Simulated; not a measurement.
# F6CrHg, r2SCAN: a self-consistent calculation at fixed positions

Program: an electronic-structure code (development build), plane waves with its own PAW datasets. The cell is strained, with displaced atoms. It was generated, and needn't be a real material.

## Input

Lengths are in Å, energies in eV and positions fractional. Keys for the starting density, mixing and convergence are left out.

```yaml
crystal:
  lattice:
    - [5.305082, -0.031531, 0.027772]
    - [-2.679848, 4.379192, 0.109195]
    - [0.043957, -2.777163, 4.702155]
  atoms:
    - { symbol: F, position: [0.241807, 0.865827, 0.781287] }
    - { symbol: F, position: [0.918194, 0.161665, 0.779702] }
    - { symbol: F, position: [0.6217, 0.550516, 0.792883] }
    - { symbol: F, position: [0.758834, 0.133975, 0.210752] }
    - { symbol: F, position: [0.079778, 0.831514, 0.206485] }
    - { symbol: F, position: [0.382683, 0.460386, 0.214257] }
    - { symbol: Cr, position: [0.011406, 0.004913, 0.00851] }
    - { symbol: Hg, position: [0.50689, 0.010903, 0.503104] }
kpoints:
  mp_grid: { grid: [4, 5, 4], shift: [0.5, 0.0, 0.5] }
magnetization:
  spin_polarized: true
scf:
  occupations: { method: fermi_dirac }
hamiltonian:
  pseudopotentials: { kind: paw }
  xc: r2scan
basis:
  ecutwfc: 500
```

## Result

- Free energy: -22069.5384 eV per cell, -2758.6923 eV per atom (its zero depends on the PAW datasets)
- Energy extrapolated to zero smearing: -22069.5162 eV per cell
- Valence electrons: 76
- k-points at the start of the run: 40
- Spin: collinear
- Total spin moment of the cell: about 2.0 μB

Electrons near each atom are the smooth valence density's integral over a sphere (radii in Å: F 0.96, Cr 1.40, Hg 1.40). The spheres may overlap, only waves up to 11 Å⁻¹ are summed, and the values aren't ionic charges. The spin moments are the program's own, from other spheres that don't overlap.

| Atom | Electrons | Spin moment, μB |
|---|---|---|
| F 1 | 6.73 | 0.01 |
| F 2 | 6.70 | -0.03 |
| F 3 | 6.69 | -0.03 |
| F 4 | 6.72 | 0.01 |
| F 5 | 6.72 | -0.02 |
| F 6 | 6.69 | -0.03 |
| Cr 7 | 14.21 | 1.72 |
| Hg 8 | 18.42 | -0.03 |

Long-wave Fourier components of the smooth valence density, as its integral over the cell times exp(-iG·r), in electrons:

| h k l | d, Å | Re | Im |
|---|---|---|---|
| 0 0 1 | 4.778 | 4.04 | -0.11 |
| 1 -1 0 | 4.368 | -2.04 | -0.56 |
| 1 0 0 | 4.347 | -2.20 | 0.11 |
| 0 1 -1 | 4.106 | -2.11 | 0.90 |
| 0 1 0 | 3.820 | 27.4 | -0.80 |
| 1 -1 1 | 3.812 | 27.4 | -1.07 |
| 1 0 -1 | 3.751 | 26.9 | -0.48 |
| 1 0 1 | 2.859 | 19.3 | -1.42 |
| 1 -1 -1 | 2.844 | 19.7 | 0.18 |
| 0 1 -2 | 2.695 | 18.4 | 1.14 |
| 2 -1 0 | 2.652 | 3.79 | -1.07 |
| 1 -2 1 | 2.562 | 5.03 | 0.03 |
| 1 1 -1 | 2.535 | 4.62 | -1.06 |
| 0 1 1 | 2.459 | -3.79 | 0.96 |

This state isn't known to be the ground state.
